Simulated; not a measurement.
# Ga9K3, r2SCAN: a self-consistent calculation at fixed positions

Program: an electronic-structure code (development build), plane waves with its own PAW datasets. The cell is strained, with displaced atoms. It was generated, and needn't be a real material.

## Input

Lengths are in Å, energies in eV and positions fractional. Keys for the starting density, mixing and convergence are left out.

```yaml
crystal:
  lattice:
    - [-0.112013, 6.008661, -0.019451]
    - [6.1954, -0.112013, -0.008471]
    - [3.051678, 2.97125, -7.251724]
  atoms:
    - { symbol: Ga, position: [0.397088, 0.711848, 0.207998] }
    - { symbol: Ga, position: [0.279077, 0.614621, 0.786228] }
    - { symbol: Ga, position: [0.39927, 0.090895, 0.210929] }
    - { symbol: Ga, position: [0.925926, 0.619737, 0.777026] }
    - { symbol: Ga, position: [0.220529, 0.428128, 0.564392] }
    - { symbol: Ga, position: [0.581355, 0.775646, 0.452184] }
    - { symbol: Ga, position: [0.229799, 0.024232, 0.556328] }
    - { symbol: Ga, position: [0.984668, 0.78007, 0.447668] }
    - { symbol: K, position: [0.874512, 0.355892, 0.251616] }
    - { symbol: K, position: [0.624833, 0.125271, 0.752098] }
    - { symbol: K, position: [0.996648, 0.989336, 0.006237] }
    - { symbol: Ga, position: [0.503795, 0.494657, 0.990939] }
kpoints:
  mp_grid: { grid: [3, 3, 3], shift: [0.0, 0.0, 0.5] }
magnetization:
  spin_polarized: false
scf:
  occupations: { method: cold, width: 0.0233 }
  lower_state_search: "off"
hamiltonian:
  pseudopotentials: { kind: paw }
  xc: r2scan
basis:
  ecutwfc: 500
```

## Result

- Free energy: -38741.9007 eV per cell, -3228.4917 eV per atom (its zero depends on the PAW datasets)
- Energy extrapolated to zero smearing: -38741.9007 eV per cell
- Valence electrons: 144
- k-points at the start of the run: 14
- Spin: not polarised

Electrons near each atom are the smooth valence density's integral over a sphere (radii in Å: Ga 1.40, K 1.40). The spheres may overlap, only waves up to 11 Å⁻¹ are summed, and the values aren't ionic charges.

| Atom | Electrons |
|---|---|
| Ga 1 | 12.16 |
| Ga 2 | 12.44 |
| Ga 3 | 12.22 |
| Ga 4 | 12.47 |
| Ga 5 | 12.14 |
| Ga 6 | 12.14 |
| Ga 7 | 12.16 |
| Ga 8 | 12.20 |
| K 9 | 7.84 |
| K 10 | 7.84 |
| K 11 | 7.87 |
| Ga 12 | 12.24 |

Long-wave Fourier components of the smooth valence density, as the integral over the cell of the density times exp(-iG·r), in electrons:

| h k l | d, Å | Re | Im |
|---|---|---|---|
| 0 0 1 | 7.238 | -14.5 | 2.12 |
| 0 1 1 | 5.699 | -12.3 | -27.1 |
| 0 1 0 | 5.687 | -8.82 | 25.8 |
| 1 0 1 | 5.560 | -9.34 | 25.4 |
| 1 0 0 | 5.534 | -9.67 | -25.2 |
| 1 -1 0 | 4.392 | -0.48 | -1.37 |
| 1 1 1 | 4.234 | 0.30 | -0.02 |
| 0 1 2 | 3.811 | -10.8 | -3.52 |
| 0 1 -1 | 3.801 | -8.94 | 5.50 |
| 1 0 2 | 3.773 | -14.4 | 5.16 |
| 1 -1 1 | 3.760 | 1.75 | -0.86 |
| 1 -1 -1 | 3.751 | 0.45 | 0.64 |
| 1 0 -1 | 3.750 | -14.1 | -5.58 |
| 1 1 2 | 3.665 | 0.77 | 1.01 |

This state isn't known to be the ground state.
